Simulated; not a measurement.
# I2Gd2C, PBE: a self-consistent calculation at fixed positions

Program: an electronic-structure code (development build), plane waves with its own PAW datasets. The cell is a known structure type with other elements put in, then strained and with its atoms displaced. It was generated, and needn't be a real material.

## Input

Lengths are in Å, energies in eV and positions fractional. Keys for the starting density, mixing and convergence are left out.

```yaml
crystal:
  lattice:
    - [2.09681, 3.569194, 0.01098]
    - [-2.040284, 3.536559, 0.014168]
    - [-0.008014, 0.036495, 10.464817]
  atoms:
    - { symbol: I, position: [0.338938, 0.318143, 0.83666] }
    - { symbol: I, position: [0.67811, 0.66136, 0.175933] }
    - { symbol: Gd, position: [0.366067, 0.313308, 0.347169] }
    - { symbol: Gd, position: [0.689307, 0.650174, 0.646876] }
    - { symbol: C, position: [0.006513, 0.990276, 0.495341] }
kpoints:
  mp_grid: { grid: [5, 5, 2], shift: [0.5, 0.0, 0.0] }
magnetization:
  spin_polarized: false
scf:
  occupations: { method: fermi_dirac }
  lower_state_search: "off"
hamiltonian:
  pseudopotentials: { kind: paw }
  xc: pbe
basis:
  ecutwfc: 420
```

## Result

- Free energy: -33930.3430 eV per cell, -6786.0686 eV per atom (its zero depends on the PAW datasets)
- Energy extrapolated to zero smearing: -33929.4835 eV per cell
- Valence electrons: 74
- k-points at the start of the run: 26
- Spin: not polarised

Electrons near each atom are the smooth valence density's integral over a sphere (radii in Å: I 1.40, Gd 1.40, C 1.06). The spheres may overlap, only waves up to 11 Å⁻¹ are summed, and the values aren't ionic charges.

| Atom | Electrons |
|---|---|
| I 1 | 15.16 |
| I 2 | 15.21 |
| Gd 3 | 15.81 |
| Gd 4 | 15.74 |
| C 5 | 3.31 |

Long-wave Fourier components of the smooth valence density, as the integral over the cell of the density times exp(-iG·r), in electrons:

| h k l | d, Å | Re | Im |
|---|---|---|---|
| 0 0 1 | 10.465 | -8.26 | -1.10 |
| 0 0 2 | 5.232 | -20.3 | 1.10 |
| 1 0 0 | 3.600 | -20.9 | 2.69 |
| 1 1 0 | 3.553 | -21.1 | 0.61 |
| 0 1 0 | 3.550 | -19.7 | -1.88 |
| 0 0 3 | 3.488 | -2.99 | 3.72 |
| 1 0 1 | 3.406 | 0.52 | 0.28 |
| 1 0 -1 | 3.402 | -2.43 | -3.94 |
| 1 1 1 | 3.371 | -2.05 | -0.43 |
| 0 1 1 | 3.367 | -0.11 | -1.21 |
| 0 1 -1 | 3.357 | -2.04 | -0.19 |
| 1 1 -1 | 3.357 | -1.91 | 1.31 |
| 1 0 2 | 2.969 | 42.3 | -5.35 |
| 1 0 -2 | 2.963 | -20.5 | 2.36 |

This state isn't known to be the ground state. Spin polarisation was switched off, and a magnetic state may lie much lower.
